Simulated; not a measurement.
# Ag2Sb2Li4, a composed functional: a self-consistent calculation at fixed positions

Program: an electronic-structure code (development build), plane waves with its own PAW datasets. The cell is strained, with displaced atoms. It was generated, and needn't be a real material.

## Input

Lengths are in Å, energies in eV and positions fractional. Keys for the starting density, mixing and convergence are left out.

```yaml
crystal:
  lattice:
    - [-3.246671, 6.593729, 3.435618]
    - [3.27796, 0.045161, 3.376586]
    - [3.368737, 3.380706, -0.045616]
  atoms:
    - { symbol: Ag, position: [0.432753, 0.180934, 0.628819] }
    - { symbol: Ag, position: [0.89626, 0.72212, 0.749781] }
    - { symbol: Sb, position: [0.974276, 0.948346, 0.02415] }
    - { symbol: Sb, position: [0.47627, 0.441033, 0.992709] }
    - { symbol: Li, position: [0.114163, 0.412843, 0.283426] }
    - { symbol: Li, position: [0.660322, 0.931517, 0.221777] }
    - { symbol: Li, position: [0.265543, 0.69832, 0.606871] }
    - { symbol: Li, position: [0.731003, 0.235813, 0.4671] }
kpoints:
  mp_grid: { grid: [1, 3, 3], shift: [0, 0, 0] }
magnetization:
  spin_polarized: false
scf:
  occupations: { method: fermi_dirac }
hamiltonian:
  pseudopotentials: { kind: paw }
  xc:
    exchange: pbe
    correlation: pbe
    exx: { coeff: 0.298, omega: 0.309 }
basis:
  ecutwfc: 420
```

## Result

The hybrid ran on the mesh above. Its free energy and density were then corrected to a 3×5×5 mesh, by adding the change that a PBE run showed between the two meshes.

- Free energy: -28988.7520 eV per cell, -3623.5940 eV per atom (its zero depends on the PAW datasets)
- Valence electrons: 80
- k-points at the start of the run: 5
- Spin: not polarised

Electrons near each atom are the smooth valence density's integral over a sphere (radii in Å: Ag 1.40, Sb 1.40, Li 1.40). The spheres may overlap, only waves up to 11 Å⁻¹ are summed, and the values aren't ionic charges.

| Atom | Electrons |
|---|---|
| Ag 1 | 18.22 |
| Ag 2 | 18.31 |
| Sb 3 | 13.44 |
| Sb 4 | 13.26 |
| Li 5 | 2.69 |
| Li 6 | 2.86 |
| Li 7 | 2.62 |
| Li 8 | 2.78 |

Long-wave Fourier components of the smooth valence density, as the integral over the cell of the density times exp(-iG·r), in electrons:

| h k l | d, Å | Re | Im |
|---|---|---|---|
| 1 0 0 | 7.699 | -2.08 | 4.17 |
| 1 0 1 | 4.068 | 7.09 | 3.86 |
| 0 1 0 | 4.063 | 3.55 | 0.34 |
| 0 1 1 | 4.018 | -9.28 | 9.09 |
| 0 0 1 | 3.947 | 7.66 | 21.2 |
| 1 1 1 | 3.877 | 7.84 | -12.3 |
| 2 0 0 | 3.850 | 29.3 | 27.6 |
| 1 -1 0 | 3.805 | 22.5 | -26.8 |
| 1 1 0 | 3.413 | -3.01 | 30.2 |
| 2 0 1 | 3.326 | -8.85 | 8.04 |
| 1 -1 -1 | 3.314 | -2.57 | -0.13 |
| 1 0 -1 | 3.135 | 9.85 | 4.47 |
| 2 1 1 | 3.088 | -4.14 | -2.42 |
| 2 -1 0 | 2.998 | 6.91 | 7.08 |

This state isn't known to be the ground state.
